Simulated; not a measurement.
# BiO6MgSr2, revPBE: a self-consistent calculation at fixed positions

Program: an electronic-structure code (development build), plane waves with its own PAW datasets. The cell is a known structure type with other elements put in, then strained and with its atoms displaced. It was generated, and needn't be a real material.

## Input

Lengths are in Å, energies in eV and positions fractional. Keys for the starting density, mixing and convergence are left out.

```yaml
crystal:
  lattice:
    - [-0.037001, 5.760216, -0.033656]
    - [5.69855, -0.037001, -0.071357]
    - [2.881519, 2.885541, -4.190547]
  atoms:
    - { symbol: Bi, position: [0.014748, 0.017279, 0.98505] }
    - { symbol: O, position: [0.231672, 0.259077, 0.00156] }
    - { symbol: O, position: [0.243009, 0.743019, 0.996886] }
    - { symbol: O, position: [0.726413, 0.752223, 0.02397] }
    - { symbol: O, position: [0.737622, 0.253986, 0.005977] }
    - { symbol: Mg, position: [0.515782, 0.519356, 0.987089] }
    - { symbol: O, position: [0.253321, 0.248597, 0.495065] }
    - { symbol: O, position: [0.760982, 0.788066, 0.483301] }
    - { symbol: Sr, position: [0.76002, 0.237995, 0.503878] }
    - { symbol: Sr, position: [0.250155, 0.750616, 0.503051] }
kpoints:
  mp_grid: { grid: [4, 4, 4], shift: [0.5, 0.0, 0.5] }
magnetization:
  spin_polarized: false
scf:
  occupations: { method: fermi_dirac, width: 0.0522 }
  lower_state_search: "off"
hamiltonian:
  pseudopotentials: { kind: paw }
  xc: revpbe
basis:
  ecutwfc: 420
```

## Result

- Free energy: -24847.4294 eV per cell, -2484.7429 eV per atom (its zero depends on the PAW datasets)
- Energy extrapolated to zero smearing: -24847.3992 eV per cell
- Valence electrons: 81
- k-points at the start of the run: 32
- Spin: not polarised

Electrons near each atom are the smooth valence density's integral over a sphere (radii in Å: Bi 1.40, O 0.95, Mg 1.40, Sr 1.40). The spheres may overlap, only waves up to 11 Å⁻¹ are summed, and the values aren't ionic charges.

| Atom | Electrons |
|---|---|
| Bi 1 | 13.57 |
| O 2 | 5.74 |
| O 3 | 5.68 |
| O 4 | 5.67 |
| O 5 | 5.66 |
| Mg 6 | 9.86 |
| O 7 | 5.68 |
| O 8 | 5.67 |
| Sr 9 | 7.99 |
| Sr 10 | 7.98 |

Long-wave Fourier components of the smooth valence density, as its integral over the cell times exp(-iG·r), in electrons:

| h k l | d, Å | Re | Im |
|---|---|---|---|
| 1 0 1 | 4.753 | 3.06 | 0.23 |
| 0 1 1 | 4.748 | 1.02 | 0.16 |
| 1 0 0 | 4.701 | 2.93 | -0.23 |
| 0 1 0 | 4.638 | 3.84 | -0.29 |
| 0 0 1 | 4.137 | 16.0 | 0.22 |
| 1 -1 0 | 4.077 | 15.9 | 3.14 |
| 1 1 1 | 4.024 | 15.8 | -2.44 |
| 1 1 2 | 2.922 | 14.7 | 0.39 |
| 1 -1 -1 | 2.918 | 14.3 | 0.18 |
| 1 -1 1 | 2.890 | 14.4 | -0.07 |
| 2 0 1 | 2.880 | 14.5 | -5.09 |
| 0 2 1 | 2.848 | 13.9 | -1.74 |
| 1 1 0 | 2.848 | 14.1 | -1.83 |
| 0 1 2 | 2.507 | 0.66 | 0.06 |

This state isn't known to be the ground state.
